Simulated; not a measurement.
# Re2Be4, r2SCAN with spin-orbit coupling: a self-consistent calculation at fixed positions

Program: an electronic-structure code (development build), plane waves with its own PAW datasets. The cell is a known structure type with other elements put in, then strained and with its atoms displaced. It was generated, and needn't be a real material.

## Input

Lengths are in Å, energies in eV and positions fractional. Keys for the starting density, mixing and convergence are left out.

```yaml
crystal:
  lattice:
    - [0.086391, 3.361338, 3.455519]
    - [3.25014, 0.13214, 3.40977]
    - [3.255275, 3.320723, 0.127006]
  atoms:
    - { symbol: Re, position: [0.028254, 0.063384, 0.937922] }
    - { symbol: Re, position: [0.261621, 0.361183, 0.148435] }
    - { symbol: Be, position: [0.617902, 0.584529, 0.717591] }
    - { symbol: Be, position: [0.114298, 0.672398, 0.52882] }
    - { symbol: Be, position: [0.582723, 0.680338, 0.053547] }
    - { symbol: Be, position: [0.583175, 0.239936, 0.557936] }
kpoints:
  mp_grid: { grid: [5, 5, 5], shift: [0.5, 0.5, 0.5] }
magnetization:
  noncollinear: true
  spin_orbit: true
scf:
  occupations: { method: fermi_dirac, width: 0.0106 }
hamiltonian:
  pseudopotentials: { kind: paw_fr }
  xc: r2scan
basis:
  ecutwfc: 500
```

## Result

- Free energy: -22084.2117 eV per cell, -3680.7019 eV per atom (its zero depends on the PAW datasets)
- Energy extrapolated to zero smearing: -22084.2113 eV per cell
- Valence electrons: 38
- k-points at the start of the run: 63
- Spin: spinor wavefunctions, with every site's spin moment under 0.01 μB

Electrons near each atom are the smooth valence density's integral over a sphere (radii in Å: Re 1.40, Be 1.31). The spheres may overlap, only waves up to 11 Å⁻¹ are summed, and the values aren't ionic charges.

| Atom | Electrons |
|---|---|
| Re 1 | 13.63 |
| Re 2 | 13.68 |
| Be 3 | 2.90 |
| Be 4 | 2.21 |
| Be 5 | 2.42 |
| Be 6 | 2.11 |

Long-wave Fourier components of the smooth valence density, as its integral over the cell times exp(-iG·r), in electrons:

| h k l | d, Å | Re | Im |
|---|---|---|---|
| 1 1 1 | 3.922 | 11.0 | 6.27 |
| 1 0 0 | 3.785 | 7.49 | -10.9 |
| 0 0 1 | 3.730 | 14.2 | -3.06 |
| 0 1 0 | 3.719 | 1.08 | -10.3 |
| 1 1 0 | 3.365 | 1.89 | 1.34 |
| 1 0 1 | 3.271 | 0.27 | -3.03 |
| 0 1 1 | 3.208 | 0.12 | 0.46 |
| 2 1 1 | 2.408 | 11.7 | -3.31 |
| 1 2 1 | 2.350 | 8.96 | -7.46 |
| 1 1 2 | 2.322 | 10.9 | 4.33 |
| 1 0 -1 | 2.295 | 9.08 | -6.47 |
| 0 1 -1 | 2.287 | 5.23 | -9.11 |
| 1 -1 0 | 2.260 | 10.1 | 4.33 |
| 2 2 1 | 2.064 | -0.28 | -6.31 |

This state isn't known to be the ground state.
